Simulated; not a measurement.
# SiCd3, LDA with spin-orbit coupling: a self-consistent calculation at fixed positions

Program: an electronic-structure code (development build), plane waves with its own PAW datasets. The cell is a known structure type with other elements put in, at an estimated volume. It was generated, and needn't be a real material.

## Input

Lengths are in Å, energies in eV and positions fractional. Keys for the starting density, mixing and convergence are left out.

```yaml
crystal:
  lattice:
    - [0.0, 3.311123, 3.311123]
    - [3.311123, 0.0, 3.311123]
    - [3.311123, 3.311123, 0.0]
  atoms:
    - { symbol: Si, position: [0.0, 0.0, 0.0] }
    - { symbol: Cd, position: [0.5, 0.5, 0.5] }
    - { symbol: Cd, position: [0.25, 0.25, 0.25] }
    - { symbol: Cd, position: [0.75, 0.75, 0.75] }
kpoints:
  mp_grid: { grid: [5, 5, 5], shift: [0.0, 0.0, 0.0] }
magnetization:
  noncollinear: true
  spin_orbit: true
scf:
  occupations: { method: fermi_dirac }
hamiltonian:
  pseudopotentials: { kind: paw_fr }
  xc: lda
basis:
  ecutwfc: 420
```

## Result

- Free energy: -24968.8818 eV per cell, -6242.2204 eV per atom (its zero depends on the PAW datasets)
- Energy extrapolated to zero smearing: -24968.8628 eV per cell
- Valence electrons: 64
- k-points at the start of the run: 10
- Spin: spinor wavefunctions, with every site's spin moment under 0.01 μB

Electrons near each atom are the smooth valence density's integral over a sphere (radii in Å: Si 1.40, Cd 1.40). The spheres may overlap, only waves up to 11 Å⁻¹ are summed, and the values aren't ionic charges.

| Atom | Electrons |
|---|---|
| Si 1 | 3.10 |
| Cd 2 | 18.91 |
| Cd 3 | 18.89 |
| Cd 4 | 18.89 |

Long-wave Fourier components of the smooth valence density, as its integral over the cell times exp(-iG·r), in electrons:

| h k l | d, Å | Re | Im |
|---|---|---|---|
| 0 1 0 | 3.823 | -13.6 | 0.00 |
| 1 0 0 | 3.823 | -13.6 | 0.00 |
| 0 0 1 | 3.823 | -13.6 | 0.00 |
| 1 1 1 | 3.823 | -13.6 | 0.00 |
| 0 1 1 | 3.311 | -12.9 | 0.00 |
| 1 0 1 | 3.311 | -12.9 | 0.00 |
| 1 1 0 | 3.311 | -12.9 | 0.00 |
| 1 -1 0 | 2.341 | 33.2 | 0.00 |
| 0 1 -1 | 2.341 | 33.2 | 0.00 |
| 1 0 -1 | 2.341 | 33.2 | 0.00 |
| 1 1 2 | 2.341 | 33.2 | 0.00 |
| 1 2 1 | 2.341 | 33.2 | 0.00 |
| 2 1 1 | 2.341 | 33.2 | 0.00 |
| 1 -1 1 | 1.997 | -9.15 | 0.00 |

This state isn't known to be the ground state.
